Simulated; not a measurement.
# Yb2Os4Si4, r2SCAN: a self-consistent calculation at fixed positions

Program: an electronic-structure code (development build), plane waves with its own PAW datasets. The cell matches entry 1538237 of the Crystallography Open Database, at 0.989 times its volume per atom.

## Input

Lengths are in Å, energies in eV and positions fractional. Keys for the starting density, mixing and convergence are left out.

```yaml
crystal:
  lattice:
    - [0.0, 0.0, 9.58102989]
    - [4.10029142, 0.0, 0.0]
    - [0.0, 4.10029142, 0.0]
  atoms:
    - { symbol: Yb, position: [0.0, 0.0, 0.0], spin: 1.0 }
    - { symbol: Yb, position: [0.5, 0.5, 0.5], spin: 1.0 }
    - { symbol: Os, position: [0.25, 0.0, 0.5], spin: 2.0 }
    - { symbol: Os, position: [0.75, 0.5, 0.0], spin: 2.0 }
    - { symbol: Os, position: [0.25, 0.5, 0.0], spin: 2.0 }
    - { symbol: Os, position: [0.75, 0.0, 0.5], spin: 2.0 }
    - { symbol: Si, position: [0.375, 0.0, 0.0] }
    - { symbol: Si, position: [0.875, 0.5, 0.5] }
    - { symbol: Si, position: [0.125, 0.5, 0.5] }
    - { symbol: Si, position: [0.625, 0.0, 0.0] }
kpoints:
  mp_grid: { grid: [2, 5, 5], shift: [0.5, 0.0, 0.0] }
magnetization:
  spin_polarized: true
scf:
  occupations: { method: fermi_dirac }
hamiltonian:
  pseudopotentials: { kind: paw }
  xc: r2scan
basis:
  ecutwfc: 500
```

## Result

- Free energy: -75765.3220 eV per cell, -7576.5322 eV per atom (its zero depends on the PAW datasets)
- Energy extrapolated to zero smearing: -75765.1478 eV per cell
- Valence electrons: 128
- k-points at the start of the run: 6
- Spin: collinear
- Total spin moment of the cell: about 0.6 μB

Electrons near each atom are the smooth valence density's integral over a sphere (radii in Å: Yb 1.40, Os 1.40, Si 1.40). The spheres may overlap, only waves up to 11 Å⁻¹ are summed, and the values aren't ionic charges. The spin moments are the program's own, from other spheres that don't overlap.

| Atom | Electrons | Spin moment, μB |
|---|---|---|
| Yb 1 | 22.05 | 0.30 |
| Yb 2 | 22.05 | 0.30 |
| Os 3 | 15.25 | 0.01 |
| Os 4 | 15.25 | 0.01 |
| Os 5 | 15.25 | 0.01 |
| Os 6 | 15.25 | 0.01 |
| Si 7 | 4.25 | 0.00 |
| Si 8 | 4.25 | 0.00 |
| Si 9 | 4.25 | 0.00 |
| Si 10 | 4.25 | 0.00 |

Long-wave Fourier components of the smooth valence density, as its integral over the cell times exp(-iG·r), in electrons:

| h k l | d, Å | Re | Im |
|---|---|---|---|
| 2 0 0 | 4.790 | -10.7 | 0.00 |
| 1 0 1 | 3.770 | 31.8 | 0.00 |
| 1 0 -1 | 3.770 | 31.8 | 0.00 |
| 1 1 0 | 3.770 | 31.8 | 0.00 |
| 1 -1 0 | 3.770 | 31.8 | 0.00 |
| 0 1 1 | 2.899 | 0.89 | 0.00 |
| 0 1 -1 | 2.899 | 0.89 | 0.00 |
| 3 0 1 | 2.520 | 30.9 | 0.00 |
| 3 0 -1 | 2.520 | 30.9 | 0.00 |
| 3 1 0 | 2.520 | 30.9 | 0.00 |
| 3 -1 0 | 2.520 | 30.9 | 0.00 |
| 2 1 1 | 2.480 | 57.8 | 0.00 |
| 2 1 -1 | 2.480 | 57.8 | 0.00 |
| 2 -1 1 | 2.480 | 57.8 | 0.00 |

This state isn't known to be the ground state.
